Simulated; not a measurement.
# Pt4Ba4, a composed functional: a self-consistent calculation at fixed positions

Program: an electronic-structure code (development build), plane waves with its own PAW datasets. The cell is a slab in vacuum. It was generated, and needn't be a real material.

## Input

Lengths are in Å, energies in eV and positions fractional. Keys for the starting density, mixing and convergence are left out.

```yaml
crystal:
  lattice:
    - [5.059441, 0.0, 0.0]
    - [0.026616, -5.373618, 0.0]
    - [0.0, 0.0, 18.439675]
  atoms:
    - { symbol: Pt, position: [0.26758, 0.985006, 0.120007] }
    - { symbol: Pt, position: [0.763449, 0.001807, 0.35295] }
    - { symbol: Pt, position: [0.253769, 0.486902, 0.1179] }
    - { symbol: Pt, position: [0.762371, 0.474004, 0.353365] }
    - { symbol: Ba, position: [0.768056, 0.24764, 0.208169] }
    - { symbol: Ba, position: [0.259078, 0.2086, 0.429973] }
    - { symbol: Ba, position: [0.730559, 0.752999, 0.037086] }
    - { symbol: Ba, position: [0.220752, 0.749633, 0.275295] }
kpoints:
  mp_grid: { grid: [4, 4, 1], shift: [0.0, 0.0, 0.0] }
magnetization:
  spin_polarized: false
scf:
  occupations: { method: methfessel_paxton, width: 0.1963 }
  lower_state_search: "off"
hamiltonian:
  pseudopotentials: { kind: paw }
  xc: { exchange: { slater: 0.85, pbe: 0.15 }, correlation: pbe }
basis:
  ecutwfc: 420
```

## Result

- Free energy: -71840.1508 eV per cell, -8980.0188 eV per atom (its zero depends on the PAW datasets)
- Energy extrapolated to zero smearing: -71840.1552 eV per cell
- Valence electrons: 112
- k-points at the start of the run: 10
- Spin: not polarised

Electrons near each atom are the smooth valence density's integral over a sphere (radii in Å: Pt 1.40, Ba 1.40). The spheres may overlap, only waves up to 11 Å⁻¹ are summed, and the values aren't ionic charges.

| Atom | Electrons |
|---|---|
| Pt 1 | 16.91 |
| Pt 2 | 17.01 |
| Pt 3 | 16.89 |
| Pt 4 | 16.97 |
| Ba 5 | 7.43 |
| Ba 6 | 7.38 |
| Ba 7 | 7.35 |
| Ba 8 | 7.42 |

Long-wave Fourier components of the smooth valence density, as the integral over the cell of the density times exp(-iG·r), in electrons:

| h k l | d, Å | Re | Im |
|---|---|---|---|
| 0 0 1 | 18.440 | 6.27 | -77.9 |
| 0 0 2 | 9.220 | -9.24 | -0.07 |
| 0 0 3 | 6.147 | 11.9 | -37.2 |
| 0 1 0 | 5.374 | 2.10 | -2.23 |
| 0 1 1 | 5.159 | -4.57 | 9.75 |
| 0 1 -1 | 5.159 | 1.38 | 12.0 |
| 1 0 0 | 5.059 | 1.22 | 0.04 |
| 1 0 1 | 4.879 | -1.10 | -27.6 |
| 1 0 -1 | 4.879 | -5.55 | -23.5 |
| 0 1 2 | 4.643 | 5.45 | 3.10 |
| 0 1 -2 | 4.643 | -4.45 | 0.59 |
| 0 0 4 | 4.610 | -43.1 | -16.8 |
| 1 0 2 | 4.435 | -47.0 | -3.75 |
| 1 0 -2 | 4.435 | 40.8 | -12.2 |

This state isn't known to be the ground state.
